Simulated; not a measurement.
# S4Tl3Ta, a composed functional: a self-consistent calculation at fixed positions

Program: an electronic-structure code (development build), plane waves with its own PAW datasets. The cell is a slab in vacuum. It was generated, and needn't be a real material.

## Input

Lengths are in Å, energies in eV and positions fractional. Keys for the starting density, mixing and convergence are left out.

```yaml
crystal:
  lattice:
    - [6.741683, 0.0, 0.0]
    - [2.2434, 6.332313, 0.0]
    - [0.0, 0.0, 17.131568]
  atoms:
    - { symbol: S, position: [0.090783, 0.269471, 0.059255] }
    - { symbol: S, position: [0.728934, 0.905193, 0.061874] }
    - { symbol: S, position: [0.77905, 0.222765, 0.265541] }
    - { symbol: S, position: [0.269315, 0.729333, 0.172734] }
    - { symbol: Tl, position: [0.587908, 0.419737, 0.056433] }
    - { symbol: Tl, position: [0.341366, 0.16792, 0.215984] }
    - { symbol: Tl, position: [0.845192, 0.649206, 0.222544] }
    - { symbol: Ta, position: [0.092087, 0.918561, 0.057095] }
kpoints:
  mp_grid: { grid: [3, 3, 1], shift: [0.0, 0.0, 0.0] }
magnetization:
  spin_polarized: false
scf:
  occupations: { method: fermi_dirac }
  lower_state_search: "off"
hamiltonian:
  pseudopotentials: { kind: paw }
  xc:
    exchange: { pbe: { weight: 1.0, kappa: 0.622, mu: 0.1176 } }
    correlation: pbe
basis:
  ecutwfc: 420
```

## Result

- Free energy: -47099.4155 eV per cell, -5887.4269 eV per atom (its zero depends on the PAW datasets)
- Energy extrapolated to zero smearing: -47099.2871 eV per cell
- Valence electrons: 76
- k-points at the start of the run: 5
- Spin: not polarised

Electrons near each atom are the smooth valence density's integral over a sphere (radii in Å: S 1.32, Tl 1.40, Ta 1.40). The spheres may overlap, only waves up to 11 Å⁻¹ are summed, and the values aren't ionic charges.

| Atom | Electrons |
|---|---|
| S 1 | 5.21 |
| S 2 | 5.12 |
| S 3 | 4.93 |
| S 4 | 5.15 |
| Tl 5 | 11.11 |
| Tl 6 | 11.11 |
| Tl 7 | 11.10 |
| Ta 8 | 10.94 |

Long-wave Fourier components of the smooth valence density, as its integral over the cell times exp(-iG·r), in electrons:

| h k l | d, Å | Re | Im |
|---|---|---|---|
| 0 0 1 | 17.132 | 41.6 | -49.2 |
| 0 0 2 | 8.566 | -4.73 | -35.3 |
| 1 0 0 | 6.355 | 3.85 | 2.26 |
| 0 1 0 | 6.332 | 2.56 | -3.14 |
| 1 0 1 | 5.958 | 3.77 | -3.01 |
| 1 0 -1 | 5.958 | 0.95 | 0.77 |
| 0 1 1 | 5.940 | 0.66 | -0.40 |
| 0 1 -1 | 5.940 | 4.65 | 0.73 |
| 0 0 3 | 5.710 | -1.04 | -4.32 |
| 1 1 0 | 5.496 | 3.15 | -1.05 |
| 1 1 1 | 5.233 | 10.6 | 5.12 |
| 1 1 -1 | 5.233 | 11.0 | -7.31 |
| 1 0 2 | 5.104 | -2.80 | -1.71 |
| 1 0 -2 | 5.104 | 5.04 | 0.51 |

This state isn't known to be the ground state.
